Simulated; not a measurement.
# Ti2H6Eu2, r2SCAN +U: a self-consistent calculation at fixed positions

Program: an electronic-structure code (development build), plane waves with its own PAW datasets. The cell is a known structure type with other elements put in, at an estimated volume. It was generated, and needn't be a real material.

## Input

Lengths are in Å, energies in eV and positions fractional. Keys for the starting density, mixing and convergence are left out.

```yaml
crystal:
  lattice:
    - [3.75386602, 3.75386602, 0.0]
    - [3.75386602, -3.75386602, 0.0]
    - [0.0, 0.0, 3.75386602]
  atoms:
    - { symbol: Ti, position: [0.0, 0.0, 0.0], spin: 1.0 }
    - { symbol: Ti, position: [0.5, 0.5, 0.0], spin: 1.0 }
    - { symbol: H, position: [0.25, 0.25, 0.0] }
    - { symbol: H, position: [0.75, 0.75, 0.0] }
    - { symbol: H, position: [0.25, 0.75, 0.0] }
    - { symbol: H, position: [0.75, 0.25, 0.0] }
    - { symbol: H, position: [0.0, 0.0, 0.5] }
    - { symbol: H, position: [0.5, 0.5, 0.5] }
    - { symbol: Eu, position: [0.0, 0.5, 0.5], spin: 7.0 }
    - { symbol: Eu, position: [0.5, 0.0, 0.5], spin: 7.0 }
kpoints:
  mp_grid: { grid: [4, 4, 5], shift: [0.5, 0.5, 0.0] }
magnetization:
  spin_polarized: true
scf:
  occupations: { method: fermi_dirac, width: 0.0382 }
  lower_state_search: full
hamiltonian:
  pseudopotentials: { kind: paw }
  xc: r2scan
  hubbard:
    projectors: all-electron-ortho-atomic
    sites:
      - { species: Eu, l: f, u_eff: 4.12 }
      - { species: Ti, l: d, u_eff: 1.59 }
basis:
  ecutwfc: 500
```

## Result

- Free energy: -22666.6447 eV per cell, -2266.6645 eV per atom (its zero depends on the PAW datasets)
- Energy extrapolated to zero smearing: -22666.6447 eV per cell
- Valence electrons: 64
- k-points at the start of the run: 40 (the crystal's symmetry wasn't imposed)
- Spin: collinear
- Total spin moment of the cell: about 14.0 μB

Electrons near each atom are the smooth valence density's integral over a sphere (radii in Å: Ti 1.40, H 0.66, Eu 1.40). The spheres may overlap, only waves up to 11 Å⁻¹ are summed, and the values aren't ionic charges. The spin moments are the program's own, from other spheres that don't overlap.

| Atom | Electrons | Spin moment, μB |
|---|---|---|
| Ti 1 | 11.26 | -1.24 |
| Ti 2 | 11.22 | 1.19 |
| H 3 | 0.72 | -0.02 |
| H 4 | 0.72 | -0.02 |
| H 5 | 0.72 | -0.02 |
| H 6 | 0.72 | -0.02 |
| H 7 | 0.72 | -0.03 |
| H 8 | 0.72 | 0.00 |
| Eu 9 | 14.95 | 6.82 |
| Eu 10 | 14.95 | 6.82 |

Long-wave Fourier components of the smooth valence density, as its integral over the cell times exp(-iG·r), in electrons:

| h k l | d, Å | Re | Im |
|---|---|---|---|
| 0 1 0 | 5.309 | 0.03 | 0.00 |
| 1 0 0 | 5.309 | 0.03 | 0.00 |
| 1 1 0 | 3.754 | -4.31 | 0.00 |
| 0 0 1 | 3.754 | -4.25 | 0.00 |
| 1 -1 0 | 3.754 | -4.31 | 0.00 |
| 0 1 1 | 3.065 | 0.03 | 0.00 |
| 0 1 -1 | 3.065 | 0.03 | 0.00 |
| 1 0 1 | 3.065 | 0.03 | 0.00 |
| 1 0 -1 | 3.065 | 0.03 | 0.00 |
| 0 2 0 | 2.654 | 29.5 | 0.00 |
| 1 1 1 | 2.654 | 29.4 | 0.00 |
| 1 1 -1 | 2.654 | 29.4 | 0.00 |
| 1 -1 1 | 2.654 | 29.4 | 0.00 |
| 1 -1 -1 | 2.654 | 29.4 | 0.00 |

This state isn't known to be the ground state.
